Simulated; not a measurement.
# CaS, r2SCAN: a self-consistent calculation at fixed positions

Program: an electronic-structure code (development build), plane waves with its own PAW datasets. The cell matches entry 9008606 of the Crystallography Open Database, at 1.004 times its volume per atom.

## Input

Lengths are in Å, energies in eV and positions fractional. Keys for the starting density, mixing and convergence are left out.

```yaml
crystal:
  lattice:
    - [0.0, 2.849046, 2.849046]
    - [2.849046, 0.0, 2.849046]
    - [2.849046, 2.849046, 0.0]
  atoms:
    - { symbol: Ca, position: [0.0, 0.0, 0.0] }
    - { symbol: S, position: [0.5, 0.5, 0.5] }
kpoints:
  mp_grid: { grid: [6, 6, 6], shift: [0.0, 0.0, 0.0] }
magnetization:
  spin_polarized: false
scf:
  occupations: { method: fermi_dirac }
  lower_state_search: "off"
hamiltonian:
  pseudopotentials: { kind: paw }
  xc: r2scan
basis:
  ecutwfc: 500
```

## Result

- Free energy: -2732.4109 eV per cell, -1366.2055 eV per atom (its zero depends on the PAW datasets)
- Energy extrapolated to zero smearing: -2732.4109 eV per cell
- Valence electrons: 16
- k-points at the start of the run: 16
- Spin: not polarised

Electrons near each atom are the smooth valence density's integral over a sphere (radii in Å: Ca 1.40, S 1.32). The spheres may overlap, only waves up to 11 Å⁻¹ are summed, and the values aren't ionic charges.

| Atom | Electrons |
|---|---|
| Ca 1 | 8.43 |
| S 2 | 5.43 |

Long-wave Fourier components of the smooth valence density, as its integral over the cell times exp(-iG·r), in electrons:

| h k l | d, Å | Re | Im |
|---|---|---|---|
| 0 0 1 | 3.290 | 2.87 | 0.00 |
| 0 1 0 | 3.290 | 2.87 | 0.00 |
| 1 0 0 | 3.290 | 2.87 | 0.00 |
| 1 1 1 | 3.290 | 2.87 | 0.00 |
| 0 1 1 | 2.849 | 7.83 | 0.00 |
| 1 0 1 | 2.849 | 7.83 | 0.00 |
| 1 1 0 | 2.849 | 7.83 | 0.00 |
| 0 1 -1 | 2.015 | 4.40 | 0.00 |
| 1 0 -1 | 2.015 | 4.40 | 0.00 |
| 1 1 2 | 2.015 | 4.40 | 0.00 |
| 1 2 1 | 2.015 | 4.40 | 0.00 |
| 1 -1 0 | 2.015 | 4.40 | 0.00 |
| 2 1 1 | 2.015 | 4.40 | 0.00 |
| 0 1 2 | 1.718 | 2.54 | 0.00 |

This state isn't known to be the ground state.
